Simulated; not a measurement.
# Nb2Br7, PBE: a self-consistent calculation at fixed positions

Program: an electronic-structure code (development build), plane waves with its own PAW datasets. The cell is a crystal's, with a point defect. It was generated, and needn't be a real material.

## Input

Lengths are in Å, energies in eV and positions fractional. Keys for the starting density, mixing and convergence are left out.

```yaml
crystal:
  lattice:
    - [0.010572, 7.256229, 0.022386]
    - [4.149043, -3.607462, 4.68346]
    - [4.532974, 3.620139, -4.691797]
  atoms:
    - { symbol: Nb, position: [0.209102, 0.000362, 0.00154] }
    - { symbol: Nb, position: [0.773282, 0.995916, 0.00923] }
    - { symbol: Br, position: [0.224982, 0.249809, 0.825787] }
    - { symbol: Br, position: [0.787614, 0.747378, 0.183499] }
    - { symbol: Br, position: [0.240186, 0.267336, 0.307423] }
    - { symbol: Br, position: [0.69947, 0.246194, 0.30166] }
    - { symbol: Br, position: [0.764084, 0.749796, 0.693708] }
    - { symbol: Br, position: [0.703677, 0.219479, 0.805181] }
    - { symbol: Br, position: [0.304288, 0.778394, 0.160788] }
kpoints:
  mp_grid: { grid: [3, 3, 3], shift: [0.0, 0.5, 0.0] }
magnetization:
  spin_polarized: false
scf:
  occupations: { method: fermi_dirac }
  lower_state_search: "off"
hamiltonian:
  pseudopotentials: { kind: paw }
  xc: pbe
basis:
  ecutwfc: 420
```

## Result

- Free energy: -28593.6696 eV per cell, -3177.0744 eV per atom (its zero depends on the PAW datasets)
- Energy extrapolated to zero smearing: -28593.5695 eV per cell
- Valence electrons: 75
- k-points at the start of the run: 14
- Spin: not polarised

Electrons near each atom are the smooth valence density's integral over a sphere (radii in Å: Nb 1.40, Br 1.40). The spheres may overlap, only waves up to 11 Å⁻¹ are summed, and the values aren't ionic charges.

| Atom | Electrons |
|---|---|
| Nb 1 | 11.19 |
| Nb 2 | 11.25 |
| Br 3 | 6.15 |
| Br 4 | 6.14 |
| Br 5 | 6.04 |
| Br 6 | 6.12 |
| Br 7 | 6.09 |
| Br 8 | 6.04 |
| Br 9 | 6.09 |

Long-wave Fourier components of the smooth valence density, as its integral over the cell times exp(-iG·r), in electrons:

| h k l | d, Å | Re | Im |
|---|---|---|---|
| 0 0 1 | 6.507 | 26.0 | -5.91 |
| 0 1 0 | 6.249 | 23.2 | -5.54 |
| 1 0 0 | 5.761 | 2.08 | 5.62 |
| 1 -1 1 | 5.726 | 1.85 | 5.07 |
| 1 0 1 | 5.574 | -0.92 | -1.37 |
| 1 -1 0 | 5.557 | 9.87 | -1.05 |
| 0 1 -1 | 4.699 | 16.3 | 2.51 |
| 0 1 1 | 4.337 | 22.2 | 2.10 |
| 1 0 -1 | 3.644 | 6.30 | -2.68 |
| 1 -1 2 | 3.631 | 0.91 | -0.08 |
| 2 -1 1 | 3.628 | -10.1 | -2.63 |
| 1 1 0 | 3.555 | -1.72 | 2.06 |
| 1 -2 1 | 3.535 | 6.98 | 2.00 |
| 1 0 2 | 3.504 | 7.63 | -4.98 |

This state isn't known to be the ground state.
